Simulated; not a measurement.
# La4Ni2O4P2Br2, PBE: a self-consistent calculation at fixed positions

Program: an electronic-structure code (development build), plane waves with its own PAW datasets. The cell is a stack of two films. It was generated, and needn't be a real material.

## Input

Lengths are in Å, energies in eV and positions fractional. Keys for the starting density, mixing and convergence are left out.

```yaml
crystal:
  lattice:
    - [7.708673, -0.057932, 7.7e-05]
    - [-0.030696, 4.162972, -0.021325]
    - [8.7e-05, -0.045349, 8.787686]
  atoms:
    - { symbol: La, position: [0.996616, 0.448724, 0.378038], spin: 0.0 }
    - { symbol: La, position: [0.685656, 0.914458, 0.13003], spin: 0.0 }
    - { symbol: Ni, position: [0.330435, 0.95186, 0.364385], spin: 2.0 }
    - { symbol: Ni, position: [0.33478, 0.447443, 0.126744], spin: 2.0 }
    - { symbol: O, position: [0.82752, 0.917364, 0.360819], spin: 0.0 }
    - { symbol: O, position: [0.826849, 0.433622, 0.116072], spin: 0.0 }
    - { symbol: P, position: [0.455315, 0.414408, 0.357888], spin: 0.0 }
    - { symbol: P, position: [0.214233, 0.945034, 0.125576], spin: 0.0 }
    - { symbol: La, position: [0.092842, 0.424469, 0.864666], spin: 0.0 }
    - { symbol: La, position: [0.798886, 0.910583, 0.637736], spin: 0.0 }
    - { symbol: O, position: [0.954872, 0.433705, 0.635467], spin: 0.0 }
    - { symbol: O, position: [0.93794, 0.919017, 0.863362], spin: 0.0 }
    - { symbol: Br, position: [0.559922, 0.458111, 0.875445], spin: 0.0 }
    - { symbol: Br, position: [0.304898, 0.932998, 0.649601], spin: 0.0 }
kpoints:
  mp_grid: { grid: [3, 4, 2], shift: [0.5, 0.0, 0.5] }
magnetization:
  spin_polarized: true
scf:
  occupations: { method: fermi_dirac }
hamiltonian:
  pseudopotentials: { kind: paw }
  xc: pbe
basis:
  ecutwfc: 420
```

## Result

- Free energy: -46045.6508 eV per cell, -3288.9751 eV per atom (its zero depends on the PAW datasets)
- Energy extrapolated to zero smearing: -46045.5227 eV per cell
- Valence electrons: 128
- k-points at the start of the run: 12
- Spin: collinear, with every site's spin moment under 0.01 μB

Electrons near each atom are the smooth valence density's integral over a sphere (radii in Å: La 1.40, Ni 1.38, O 0.95, P 1.39, Br 1.40). The spheres may overlap, only waves up to 11 Å⁻¹ are summed, and the values aren't ionic charges.

| Atom | Electrons |
|---|---|
| La 1 | 8.25 |
| La 2 | 8.26 |
| Ni 3 | 17.82 |
| Ni 4 | 17.84 |
| O 5 | 5.68 |
| O 6 | 5.62 |
| P 7 | 4.61 |
| P 8 | 4.60 |
| La 9 | 8.24 |
| La 10 | 8.31 |
| O 11 | 5.75 |
| O 12 | 5.66 |
| Br 13 | 6.11 |
| Br 14 | 6.11 |

Long-wave Fourier components of the smooth valence density, as its integral over the cell times exp(-iG·r), in electrons:

| h k l | d, Å | Re | Im |
|---|---|---|---|
| 0 0 1 | 8.787 | 2.31 | -21.3 |
| 1 0 0 | 7.708 | 4.30 | -12.3 |
| 1 0 -1 | 5.795 | 9.24 | -16.8 |
| 1 0 1 | 5.794 | -19.5 | 17.2 |
| 0 0 2 | 4.394 | -8.54 | -0.03 |
| 0 1 0 | 4.162 | -1.23 | 2.31 |
| 2 0 0 | 3.854 | -14.1 | 35.1 |
| 1 0 -2 | 3.817 | -5.94 | -3.56 |
| 1 0 2 | 3.817 | 5.96 | 7.26 |
| 0 1 -1 | 3.777 | -20.2 | -6.32 |
| 0 1 1 | 3.747 | -20.9 | -7.82 |
| 1 -1 0 | 3.686 | 0.62 | 5.78 |
| 1 1 0 | 3.640 | -9.94 | 3.23 |
| 2 0 -1 | 3.530 | -20.3 | -28.5 |

This state isn't known to be the ground state.
